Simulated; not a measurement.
# Yb3KAl, PBE0: a self-consistent calculation at fixed positions

Program: an electronic-structure code (development build), plane waves with its own PAW datasets. The cell is a known structure type with other elements put in, at an estimated volume. It was generated, and needn't be a real material.

## Input

Lengths are in Å, energies in eV and positions fractional. Keys for the starting density, mixing and convergence are left out.

```yaml
crystal:
  lattice:
    - [4.766178, 0.0, 0.0]
    - [0.0, 4.766178, 0.0]
    - [0.0, 0.0, 4.766178]
  atoms:
    - { symbol: Yb, position: [0.5, 0.0, 0.0] }
    - { symbol: Yb, position: [0.0, 0.5, 0.0] }
    - { symbol: Yb, position: [0.0, 0.0, 0.5] }
    - { symbol: K, position: [0.5, 0.5, 0.5] }
    - { symbol: Al, position: [0.0, 0.0, 0.0] }
kpoints:
  mp_grid: { grid: [2, 2, 2], shift: [0, 0, 0] }
magnetization:
  spin_polarized: false
scf:
  occupations: { method: gaussian, width: 0.1577 }
hamiltonian:
  pseudopotentials: { kind: paw }
  xc: pbe0
basis:
  ecutwfc: 420
```

## Result

The hybrid ran on the mesh above. Its free energy and density were then corrected to a 4×4×4 mesh, by adding the change that a PBE run showed between the two meshes.

- Free energy: -43441.6244 eV per cell, -8688.3249 eV per atom (its zero depends on the PAW datasets)
- Valence electrons: 84
- k-points at the start of the run: 4
- Spin: not polarised

Electrons near each atom are the smooth valence density's integral over a sphere (radii in Å: Yb 1.40, K 1.40, Al 1.40). The spheres may overlap, only waves up to 11 Å⁻¹ are summed, and the values aren't ionic charges.

| Atom | Electrons |
|---|---|
| Yb 1 | 22.55 |
| Yb 2 | 22.55 |
| Yb 3 | 22.55 |
| K 4 | 8.01 |
| Al 5 | 3.35 |

Long-wave Fourier components of the smooth valence density, as its integral over the cell times exp(-iG·r), in electrons:

| h k l | d, Å | Re | Im |
|---|---|---|---|
| 0 0 1 | 4.766 | 15.3 | 0.00 |
| 0 1 0 | 4.766 | 15.3 | 0.00 |
| 1 0 0 | 4.766 | 15.3 | 0.00 |
| 0 1 1 | 3.370 | -11.1 | 0.00 |
| 0 1 -1 | 3.370 | -11.1 | 0.00 |
| 1 0 1 | 3.370 | -11.1 | 0.00 |
| 1 0 -1 | 3.370 | -11.1 | 0.00 |
| 1 1 0 | 3.370 | -11.1 | 0.00 |
| 1 -1 0 | 3.370 | -11.1 | 0.00 |
| 1 1 1 | 2.752 | -51.2 | 0.00 |
| 1 1 -1 | 2.752 | -51.2 | 0.00 |
| 1 -1 1 | 2.752 | -51.2 | 0.00 |
| 1 -1 -1 | 2.752 | -51.2 | 0.00 |
| 0 0 2 | 2.383 | 46.0 | 0.00 |

A later search on this cell and these settings reached a state 10 meV per atom lower, so the state above isn't the ground state.
